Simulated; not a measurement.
# TmSn3, PBE: a self-consistent calculation at fixed positions

Program: an electronic-structure code (development build), plane waves with its own PAW datasets. The cell is a known structure type with other elements put in, then strained and with its atoms displaced. It was generated, and needn't be a real material.

## Input

Lengths are in Å, energies in eV and positions fractional. Keys for the starting density, mixing and convergence are left out.

```yaml
crystal:
  lattice:
    - [4.564328, -0.11339, -0.071465]
    - [-0.11339, 4.657951, -0.033129]
    - [-0.071465, -0.033129, 4.666597]
  atoms:
    - { symbol: Tm, position: [0.97845, 0.906564, 0.969129] }
    - { symbol: Sn, position: [0.019698, 0.50373, 0.574853] }
    - { symbol: Sn, position: [0.508276, 0.031627, 0.457893] }
    - { symbol: Sn, position: [0.558915, 0.554455, 8.6e-05] }
kpoints:
  mp_grid: { grid: [4, 4, 4], shift: [0.0, 0.0, 0.5] }
magnetization:
  spin_polarized: true
scf:
  occupations: { method: fermi_dirac, width: 0.045 }
hamiltonian:
  pseudopotentials: { kind: paw }
  xc: pbe
basis:
  ecutwfc: 420
```

## Result

- Free energy: -30983.5443 eV per cell, -7745.8861 eV per atom (its zero depends on the PAW datasets)
- Energy extrapolated to zero smearing: -30983.5178 eV per cell
- Valence electrons: 65
- k-points at the start of the run: 32
- Spin: collinear
- Total spin moment of the cell: about 1.1 μB

Electrons near each atom are the smooth valence density's integral over a sphere (radii in Å: Tm 1.40, Sn 1.40). The spheres may overlap, only waves up to 11 Å⁻¹ are summed, and the values aren't ionic charges. The spin moments are the program's own, from other spheres that don't overlap.

| Atom | Electrons | Spin moment, μB |
|---|---|---|
| Tm 1 | 21.18 | 1.17 |
| Sn 2 | 12.35 | -0.01 |
| Sn 3 | 12.24 | -0.01 |
| Sn 4 | 12.45 | -0.01 |

Long-wave Fourier components of the smooth valence density, as its integral over the cell times exp(-iG·r), in electrons:

| h k l | d, Å | Re | Im |
|---|---|---|---|
| 0 0 1 | 4.665 | 9.50 | 5.80 |
| 0 1 0 | 4.653 | 5.48 | 12.4 |
| 1 0 0 | 4.559 | 8.77 | 5.73 |
| 1 -1 0 | 3.340 | 6.28 | -8.00 |
| 0 1 -1 | 3.320 | 7.10 | 17.2 |
| 1 0 -1 | 3.313 | 8.44 | -3.52 |
| 0 1 1 | 3.269 | 2.32 | 9.94 |
| 1 0 1 | 3.210 | 8.68 | 15.1 |
| 1 1 0 | 3.179 | 1.77 | 8.61 |
| 1 -1 -1 | 2.731 | 33.7 | -7.36 |
| 1 -1 1 | 2.700 | 34.7 | -5.05 |
| 1 1 -1 | 2.667 | 31.3 | 1.38 |
| 1 1 1 | 2.588 | 26.7 | 2.76 |
| 0 0 2 | 2.332 | 27.7 | 3.13 |

This state isn't known to be the ground state. An open f shell has many self-consistent states, and a run often ends in a higher one.
